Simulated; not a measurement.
# Pb4Cs2Pd10, r2SCAN +U: a self-consistent calculation at fixed positions

Program: an electronic-structure code (development build), plane waves with its own PAW datasets. The cell is a known structure type with other elements put in, then strained and with its atoms displaced. It was generated, and needn't be a real material.

## Input

Lengths are in Å, energies in eV and positions fractional. Keys for the starting density, mixing and convergence are left out.

```yaml
crystal:
  lattice:
    - [0.00724, 7.383281, 0.001328]
    - [7.386796, 0.00724, -0.006128]
    - [3.702573, 3.694057, -6.700421]
  atoms:
    - { symbol: Pb, position: [0.3248, 0.177857, 0.016789] }
    - { symbol: Pb, position: [0.13159, 0.651872, 0.023463] }
    - { symbol: Pb, position: [0.662054, 0.824603, 0.01199] }
    - { symbol: Pb, position: [0.835165, 0.333957, 0.004967] }
    - { symbol: Cs, position: [0.252649, 0.248039, 0.511748] }
    - { symbol: Cs, position: [0.751169, 0.73918, 0.50648] }
    - { symbol: Pd, position: [0.275202, 0.468734, 0.760354] }
    - { symbol: Pd, position: [0.473887, 0.963022, 0.757103] }
    - { symbol: Pd, position: [0.96217, 0.767756, 0.760858] }
    - { symbol: Pd, position: [0.786588, 0.280692, 0.751481] }
    - { symbol: Pd, position: [0.220083, 0.722058, 0.254901] }
    - { symbol: Pd, position: [0.053685, 0.215889, 0.245819] }
    - { symbol: Pd, position: [0.545141, 0.032314, 0.247856] }
    - { symbol: Pd, position: [0.699073, 0.536643, 0.244847] }
    - { symbol: Pd, position: [0.024385, 0.996671, 0.989077] }
    - { symbol: Pd, position: [0.494688, 0.488717, 0.999961] }
kpoints:
  mp_grid: { grid: [3, 3, 3], shift: [0.5, 0.5, 0.5] }
magnetization:
  spin_polarized: false
scf:
  occupations: { method: fermi_dirac, width: 0.0136 }
  lower_state_search: "off"
hamiltonian:
  pseudopotentials: { kind: paw }
  xc: r2scan
  hubbard:
    projectors: all-electron-ortho-atomic
    sites: [{ species: Pd, l: d, u_eff: 3.44 }]
basis:
  ecutwfc: 500
```

## Result

- Free energy: -128900.6467 eV per cell, -8056.2904 eV per atom (its zero depends on the PAW datasets)
- Energy extrapolated to zero smearing: -128900.6446 eV per cell
- Valence electrons: 254
- k-points at the start of the run: 14
- Spin: not polarised

Electrons near each atom are the smooth valence density's integral over a sphere (radii in Å: Pb 1.40, Cs 1.40, Pd 1.40). The spheres may overlap, only waves up to 11 Å⁻¹ are summed, and the values aren't ionic charges.

| Atom | Electrons |
|---|---|
| Pb 1 | 12.48 |
| Pb 2 | 12.21 |
| Pb 3 | 12.34 |
| Pb 4 | 12.27 |
| Cs 5 | 6.72 |
| Cs 6 | 6.72 |
| Pd 7 | 17.36 |
| Pd 8 | 17.23 |
| Pd 9 | 17.35 |
| Pd 10 | 17.30 |
| Pd 11 | 17.29 |
| Pd 12 | 17.56 |
| Pd 13 | 17.35 |
| Pd 14 | 17.50 |
| Pd 15 | 17.38 |
| Pd 16 | 17.40 |

Eigenvalues of the Hubbard occupation matrices (for one spin):

- Pd 7 4d: 0.94 0.96 0.98 0.98 0.99
- Pd 8 4d: 0.95 0.96 0.98 0.98 0.98
- Pd 9 4d: 0.94 0.95 0.98 0.98 0.99
- Pd 10 4d: 0.94 0.96 0.98 0.98 0.98
- Pd 11 4d: 0.95 0.96 0.98 0.98 0.98
- Pd 12 4d: 0.94 0.96 0.97 0.98 0.99
- Pd 13 4d: 0.94 0.96 0.98 0.98 0.98
- Pd 14 4d: 0.94 0.95 0.98 0.98 0.99
- Pd 15 4d: 0.91 0.97 0.97 0.97 0.99
- Pd 16 4d: 0.91 0.97 0.97 0.98 0.99

Long-wave Fourier components of the smooth valence density, as its integral over the cell times exp(-iG·r), in electrons:

| h k l | d, Å | Re | Im |
|---|---|---|---|
| 0 0 1 | 6.698 | 70.7 | -2.44 |
| 0 1 1 | 6.473 | -1.43 | -2.26 |
| 1 0 0 | 6.467 | 0.80 | -2.47 |
| 1 0 1 | 6.465 | -0.83 | 2.24 |
| 0 1 0 | 6.464 | -3.33 | -0.14 |
| 1 1 1 | 5.227 | -8.04 | -0.14 |
| 1 -1 0 | 5.217 | -1.92 | -1.96 |
| 1 1 2 | 4.123 | 5.78 | 4.64 |
| 1 1 0 | 4.119 | 3.78 | 0.16 |
| 1 -1 -1 | 4.119 | 11.5 | -0.25 |
| 1 -1 1 | 4.113 | 10.2 | -6.04 |
| 0 1 2 | 3.824 | -3.59 | -0.32 |
| 1 0 -1 | 3.821 | 4.64 | -4.94 |
| 1 0 2 | 3.820 | 3.58 | 0.74 |

This state isn't known to be the ground state.
